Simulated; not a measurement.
# Ba2Au4S4, PBE: a self-consistent calculation at fixed positions

Program: an electronic-structure code (development build), plane waves with its own PAW datasets. The cell matches entry 4345844 of the Crystallography Open Database, at 1.030 times its volume per atom.

## Input

Lengths are in Å, energies in eV and positions fractional. Keys for the starting density, mixing and convergence are left out.

```yaml
crystal:
  lattice:
    - [0.0, 6.453855, 0.0]
    - [6.453855, 0.0, 0.0]
    - [3.226928, 3.226928, -6.457774]
  atoms:
    - { symbol: Ba, position: [0.375, 0.625, 0.75] }
    - { symbol: Ba, position: [0.625, 0.375, 0.25] }
    - { symbol: Au, position: [0.0, 0.5, 0.5] }
    - { symbol: Au, position: [0.5, 0.0, 0.0] }
    - { symbol: Au, position: [0.0, 0.0, 0.5] }
    - { symbol: Au, position: [0.0, 0.0, 0.0] }
    - { symbol: S, position: [0.1303, 0.3803, 0.2394] }
    - { symbol: S, position: [0.3803, 0.1303, 0.7394] }
    - { symbol: S, position: [0.8697, 0.6197, 0.7606] }
    - { symbol: S, position: [0.6197, 0.8697, 0.2606] }
kpoints:
  mp_grid: { grid: [3, 3, 3], shift: [0.0, 0.0, 0.0] }
magnetization:
  spin_polarized: false
scf:
  occupations: { method: gaussian, width: 0.0206 }
  lower_state_search: "off"
hamiltonian:
  pseudopotentials: { kind: paw }
  xc: pbe
basis:
  ecutwfc: 420
```

## Result

- Free energy: -68114.2798 eV per cell, -6811.4280 eV per atom (its zero depends on the PAW datasets)
- Energy extrapolated to zero smearing: -68114.2798 eV per cell
- Valence electrons: 120
- k-points at the start of the run: 6
- Spin: not polarised

Electrons near each atom are the smooth valence density's integral over a sphere (radii in Å: Ba 1.40, Au 1.40, S 1.32). The spheres may overlap, only waves up to 11 Å⁻¹ are summed, and the values aren't ionic charges.

| Atom | Electrons |
|---|---|
| Ba 1 | 7.34 |
| Ba 2 | 7.34 |
| Au 3 | 17.90 |
| Au 4 | 17.90 |
| Au 5 | 17.90 |
| Au 6 | 17.90 |
| S 7 | 5.49 |
| S 8 | 5.49 |
| S 9 | 5.49 |
| S 10 | 5.49 |

Long-wave Fourier components of the smooth valence density, as its integral over the cell times exp(-iG·r), in electrons:

| h k l | d, Å | Re | Im |
|---|---|---|---|
| 0 1 0 | 5.773 | 22.6 | 0.00 |
| 1 0 0 | 5.773 | 22.6 | 0.00 |
| 0 1 1 | 5.773 | 22.6 | 0.00 |
| 1 0 1 | 5.773 | -22.6 | 0.00 |
| 1 1 0 | 3.727 | -4.59 | 0.00 |
| 1 -1 1 | 3.727 | 4.59 | 0.00 |
| 1 -1 -1 | 3.727 | -4.59 | 0.00 |
| 1 1 2 | 3.727 | 4.59 | 0.00 |
| 0 1 -1 | 3.582 | 32.1 | 0.00 |
| 1 0 -1 | 3.582 | -32.1 | 0.00 |
| 0 1 2 | 3.582 | 32.1 | 0.00 |
| 1 0 2 | 3.582 | 32.1 | 0.00 |
| 0 0 2 | 3.229 | 30.1 | 0.00 |
| 0 2 1 | 3.227 | 19.5 | 0.00 |

This state isn't known to be the ground state.
